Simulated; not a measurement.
# Re4Ni3O8Cl, a composed functional: a self-consistent calculation at fixed positions

Program: an electronic-structure code (development build), plane waves with its own PAW datasets. The cell is a known structure type with other elements put in, at an estimated volume. It was generated, and needn't be a real material.

## Input

Lengths are in Å, energies in eV and positions fractional. Keys for the starting density, mixing and convergence are left out.

```yaml
crystal:
  lattice:
    - [3.53270834, 0.0, 0.0]
    - [0.0, 3.53270834, 0.0]
    - [0.0, 0.0, 13.79739058]
  atoms:
    - { symbol: Re, position: [0.0, 0.0, 0.0] }
    - { symbol: Re, position: [0.0, 0.0, 0.237] }
    - { symbol: Re, position: [0.0, 0.0, 0.501] }
    - { symbol: Re, position: [0.0, 0.0, 0.745] }
    - { symbol: Ni, position: [0.5, 0.5, 0.363] }
    - { symbol: Ni, position: [0.5, 0.5, 0.619] }
    - { symbol: Ni, position: [0.5, 0.5, 0.87] }
    - { symbol: O, position: [0.5, 0.0, 0.339] }
    - { symbol: O, position: [0.0, 0.5, 0.339] }
    - { symbol: O, position: [0.5, 0.5, 0.478] }
    - { symbol: O, position: [0.5, 0.0, 0.607] }
    - { symbol: O, position: [0.0, 0.5, 0.607] }
    - { symbol: O, position: [0.5, 0.5, 0.747] }
    - { symbol: O, position: [0.5, 0.0, 0.915] }
    - { symbol: O, position: [0.0, 0.5, 0.915] }
    - { symbol: Cl, position: [0.5, 0.5, 0.121] }
kpoints:
  mp_grid: { grid: [5, 5, 2], shift: [0.5, 0.5, 0.0] }
magnetization:
  spin_polarized: false
scf:
  occupations: { method: fermi_dirac }
  lower_state_search: "off"
hamiltonian:
  pseudopotentials: { kind: paw }
  xc: { exchange: { rpw86: 0.52, slater: 0.48 }, correlation: lyp }
basis:
  ecutwfc: 420
```

## Result

- Free energy: -65857.1961 eV per cell, -4116.0748 eV per atom (its zero depends on the PAW datasets)
- Energy extrapolated to zero smearing: -65856.8575 eV per cell
- Valence electrons: 169
- k-points at the start of the run: 12
- Spin: not polarised

Electrons near each atom are the smooth valence density's integral over a sphere (radii in Å: Re 1.40, Ni 1.38, O 0.95, Cl 1.28). The spheres may overlap, only waves up to 11 Å⁻¹ are summed, and the values aren't ionic charges.

| Atom | Electrons |
|---|---|
| Re 1 | 13.50 |
| Re 2 | 13.26 |
| Re 3 | 13.25 |
| Re 4 | 13.18 |
| Ni 5 | 20.41 |
| Ni 6 | 20.32 |
| Ni 7 | 19.41 |
| O 8 | 5.75 |
| O 9 | 5.75 |
| O 10 | 5.83 |
| O 11 | 5.78 |
| O 12 | 5.78 |
| O 13 | 5.78 |
| O 14 | 5.74 |
| O 15 | 5.74 |
| Cl 16 | 6.14 |

Long-wave Fourier components of the smooth valence density, as its integral over the cell times exp(-iG·r), in electrons:

| h k l | d, Å | Re | Im |
|---|---|---|---|
| 0 0 1 | 13.797 | -18.1 | 15.4 |
| 0 0 2 | 6.899 | 0.96 | 17.9 |
| 0 0 3 | 4.599 | 16.0 | 21.5 |
| 0 1 0 | 3.533 | -19.2 | 0.00 |
| 1 0 0 | 3.533 | -19.2 | 0.00 |
| 0 0 4 | 3.449 | -20.4 | -5.51 |
| 0 1 1 | 3.422 | 12.3 | -10.5 |
| 0 1 -1 | 3.422 | 12.3 | 10.5 |
| 1 0 1 | 3.422 | 12.3 | -10.5 |
| 1 0 -1 | 3.422 | 12.3 | 10.5 |
| 0 1 2 | 3.144 | 1.95 | -13.1 |
| 0 1 -2 | 3.144 | 1.95 | 13.1 |
| 1 0 2 | 3.144 | 1.95 | -13.1 |
| 1 0 -2 | 3.144 | 1.95 | 13.1 |

This state isn't known to be the ground state.
